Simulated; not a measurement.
# Zn2Br4, RPBE: a self-consistent calculation at fixed positions

Program: an electronic-structure code (development build), plane waves with its own PAW datasets. The cell is a known structure type with other elements put in, at an estimated volume, with no exact symmetry. It was generated, and needn't be a real material.

## Input

Lengths are in Å, energies in eV and positions fractional. Keys for the starting density, mixing and convergence are left out.

```yaml
crystal:
  lattice:
    - [5.74212564, 3.37291868, -0.03576518]
    - [-1.94146404, 3.42041561, 0.0754005]
    - [-0.07481465, -2.18480114, 5.93190947]
  atoms:
    - { symbol: Zn, position: [0.993345, 0.018952, 0.023315] }
    - { symbol: Zn, position: [0.472975, 0.564397, 0.003883] }
    - { symbol: Br, position: [0.133102, 0.390739, 0.767099] }
    - { symbol: Br, position: [0.611334, 0.854592, 0.774571] }
    - { symbol: Br, position: [0.403647, 0.145011, 0.269374] }
    - { symbol: Br, position: [0.868098, 0.662044, 0.2405] }
kpoints:
  mp_grid: { grid: [3, 5, 3], shift: [0.0, 0.5, 0.5] }
magnetization:
  spin_polarized: false
scf:
  occupations: { method: fermi_dirac }
  lower_state_search: "off"
hamiltonian:
  pseudopotentials: { kind: paw }
  xc: rpbe
basis:
  ecutwfc: 420
```

## Result

- Free energy: -17811.1078 eV per cell, -2968.5180 eV per atom (its zero depends on the PAW datasets)
- Energy extrapolated to zero smearing: -17811.1078 eV per cell
- Valence electrons: 52
- k-points at the start of the run: 23
- Spin: not polarised

Electrons near each atom are the smooth valence density's integral over a sphere (radii in Å: Zn 1.40, Br 1.40). The spheres may overlap, only waves up to 11 Å⁻¹ are summed, and the values aren't ionic charges.

| Atom | Electrons |
|---|---|
| Zn 1 | 10.91 |
| Zn 2 | 11.15 |
| Br 3 | 6.10 |
| Br 4 | 6.13 |
| Br 5 | 6.09 |
| Br 6 | 6.12 |

Long-wave Fourier components of the smooth valence density, as its integral over the cell times exp(-iG·r), in electrons:

| h k l | d, Å | Re | Im |
|---|---|---|---|
| 1 0 0 | 6.533 | -1.31 | -0.97 |
| 0 0 1 | 5.960 | 22.3 | -1.85 |
| 1 0 -1 | 4.901 | -0.88 | 0.37 |
| 1 0 1 | 4.031 | 1.56 | -1.59 |
| 0 1 0 | 3.777 | 0.39 | 3.49 |
| 0 1 -1 | 3.690 | 0.63 | 5.46 |
| 1 1 -1 | 3.330 | 14.8 | -1.30 |
| 1 -1 0 | 3.328 | 16.8 | 6.30 |
| 2 0 0 | 3.266 | 18.0 | 3.47 |
| 1 1 0 | 3.214 | 4.36 | -1.31 |
| 2 0 -1 | 3.131 | 4.18 | 4.67 |
| 1 -1 1 | 3.107 | 3.86 | 4.94 |
| 0 0 2 | 2.980 | 5.44 | -1.02 |
| 1 0 -2 | 2.934 | -0.24 | 1.76 |

This state isn't known to be the ground state.
